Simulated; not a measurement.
# GeP2Mn2, r2SCAN: a self-consistent calculation at fixed positions

Program: an electronic-structure code (development build), plane waves with its own PAW datasets. The cell is a known structure type with other elements put in, then strained and with its atoms displaced. It was generated, and needn't be a real material.

## Input

Lengths are in Å, energies in eV and positions fractional. Keys for the starting density, mixing and convergence are left out.

```yaml
crystal:
  lattice:
    - [0.018627, 3.846292, -0.033309]
    - [3.824955, 0.018627, 0.034024]
    - [1.866753, 1.986342, -6.244195]
  atoms:
    - { symbol: Ge, position: [0.028275, 0.006315, 0.989726] }
    - { symbol: P, position: [0.364911, 0.331899, 0.274275] }
    - { symbol: P, position: [0.657031, 0.572661, 0.704786] }
    - { symbol: Mn, position: [0.774755, 0.2704, 0.522133] }
    - { symbol: Mn, position: [0.262532, 0.821343, 0.500583] }
kpoints:
  mp_grid: { grid: [5, 5, 3], shift: [0.5, 0.0, 0.5] }
magnetization:
  spin_polarized: false
scf:
  occupations: { method: fermi_dirac, width: 0.0147 }
  lower_state_search: "off"
hamiltonian:
  pseudopotentials: { kind: paw }
  xc: r2scan
basis:
  ecutwfc: 500
```

## Result

- Free energy: -13625.2018 eV per cell, -2725.0404 eV per atom (its zero depends on the PAW datasets)
- Energy extrapolated to zero smearing: -13625.1978 eV per cell
- Valence electrons: 54
- k-points at the start of the run: 38
- Spin: not polarised

Electrons near each atom are the smooth valence density's integral over a sphere (radii in Å: Ge 1.40, P 1.39, Mn 1.40). The spheres may overlap, only waves up to 11 Å⁻¹ are summed, and the values aren't ionic charges.

| Atom | Electrons |
|---|---|
| Ge 1 | 12.26 |
| P 2 | 4.70 |
| P 3 | 5.34 |
| Mn 4 | 15.13 |
| Mn 5 | 14.87 |

Long-wave Fourier components of the smooth valence density, as its integral over the cell times exp(-iG·r), in electrons:

| h k l | d, Å | Re | Im |
|---|---|---|---|
| 0 0 1 | 6.243 | -16.4 | 2.63 |
| 1 0 1 | 3.693 | 4.78 | -0.74 |
| 0 1 0 | 3.675 | 10.6 | -2.58 |
| 1 0 0 | 3.658 | 8.23 | -1.74 |
| 0 1 1 | 3.639 | 6.15 | 0.11 |
| 0 0 2 | 3.122 | 27.2 | -2.25 |
| 1 0 2 | 2.849 | 15.5 | -1.15 |
| 0 1 -1 | 2.841 | 7.23 | 0.72 |
| 1 0 -1 | 2.800 | 12.2 | -2.61 |
| 0 1 2 | 2.791 | 12.0 | 1.89 |
| 1 1 1 | 2.725 | -5.74 | 8.57 |
| 1 -1 0 | 2.698 | -7.37 | -5.57 |
| 1 -1 1 | 2.500 | 26.0 | 1.27 |
| 1 1 0 | 2.498 | 24.8 | -9.18 |

This state isn't known to be the ground state.
